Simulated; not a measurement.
# Hf4Si4Se4, LDA: a self-consistent calculation at fixed positions

Program: an electronic-structure code (development build), plane waves with its own PAW datasets. The cell is a slab in vacuum. It was generated, and needn't be a real material.

## Input

Lengths are in Å, energies in eV and positions fractional. Keys for the starting density, mixing and convergence are left out.

```yaml
crystal:
  lattice:
    - [3.482428, 0.0, 0.0]
    - [-0.011999, 3.530051, 0.0]
    - [0.0, 0.0, 27.676063]
  atoms:
    - { symbol: Hf, position: [0.955215, 0.448203, 0.039545] }
    - { symbol: Hf, position: [0.910976, 0.434659, 0.336195] }
    - { symbol: Hf, position: [0.463176, 0.064637, 0.177966] }
    - { symbol: Hf, position: [0.428529, 0.10385, 0.468418] }
    - { symbol: Si, position: [0.971142, 0.006151, 0.258637] }
    - { symbol: Si, position: [0.891851, 0.99394, 0.546184] }
    - { symbol: Si, position: [0.466613, 0.520564, 0.252409] }
    - { symbol: Si, position: [0.401003, 0.47496, 0.537866] }
    - { symbol: Se, position: [0.9248, 0.560731, 0.13646] }
    - { symbol: Se, position: [0.957578, 0.563847, 0.438224] }
    - { symbol: Se, position: [0.490507, 0.993786, 0.070414] }
    - { symbol: Se, position: [0.424161, 0.01229, 0.363491] }
kpoints:
  mp_grid: { grid: [5, 5, 1], shift: [0.5, 0.0, 0.0] }
magnetization:
  spin_polarized: false
scf:
  occupations: { method: gaussian, width: 0.0176 }
  lower_state_search: "off"
hamiltonian:
  pseudopotentials: { kind: paw }
  xc: lda
basis:
  ecutwfc: 420
```

## Result

- Free energy: -85880.8362 eV per cell, -7156.7363 eV per atom (its zero depends on the PAW datasets)
- Energy extrapolated to zero smearing: -85880.8356 eV per cell
- Valence electrons: 184
- k-points at the start of the run: 13
- Spin: not polarised

Electrons near each atom are the smooth valence density's integral over a sphere (radii in Å: Hf 1.40, Si 1.40, Se 1.40). The spheres may overlap, only waves up to 11 Å⁻¹ are summed, and the values aren't ionic charges.

| Atom | Electrons |
|---|---|
| Hf 1 | 24.16 |
| Hf 2 | 24.38 |
| Hf 3 | 24.15 |
| Hf 4 | 24.48 |
| Si 5 | 3.68 |
| Si 6 | 3.44 |
| Si 7 | 3.70 |
| Si 8 | 3.67 |
| Se 9 | 15.33 |
| Se 10 | 15.45 |
| Se 11 | 15.44 |
| Se 12 | 15.53 |

Long-wave Fourier components of the smooth valence density, as the integral over the cell of the density times exp(-iG·r), in electrons:

| h k l | d, Å | Re | Im |
|---|---|---|---|
| 0 0 1 | 27.676 | -10.6 | -99.5 |
| 0 0 2 | 13.838 | 33.7 | -4.28 |
| 0 0 3 | 9.225 | -8.33 | -59.9 |
| 0 0 4 | 6.919 | -10.8 | -5.62 |
| 0 0 5 | 5.535 | -2.95 | -4.42 |
| 0 0 6 | 4.613 | 36.2 | -12.8 |
| 0 0 7 | 3.954 | -18.2 | -67.7 |
| 0 1 0 | 3.530 | -1.01 | -24.5 |
| 0 1 1 | 3.502 | -22.1 | 5.25 |
| 0 1 -1 | 3.502 | 2.62 | 6.82 |
| 1 0 0 | 3.482 | -1.86 | 5.17 |
| 0 0 8 | 3.459 | -33.4 | 12.1 |
| 1 0 1 | 3.455 | 15.6 | 12.0 |
| 1 0 -1 | 3.455 | 5.31 | 7.12 |

This state isn't known to be the ground state.
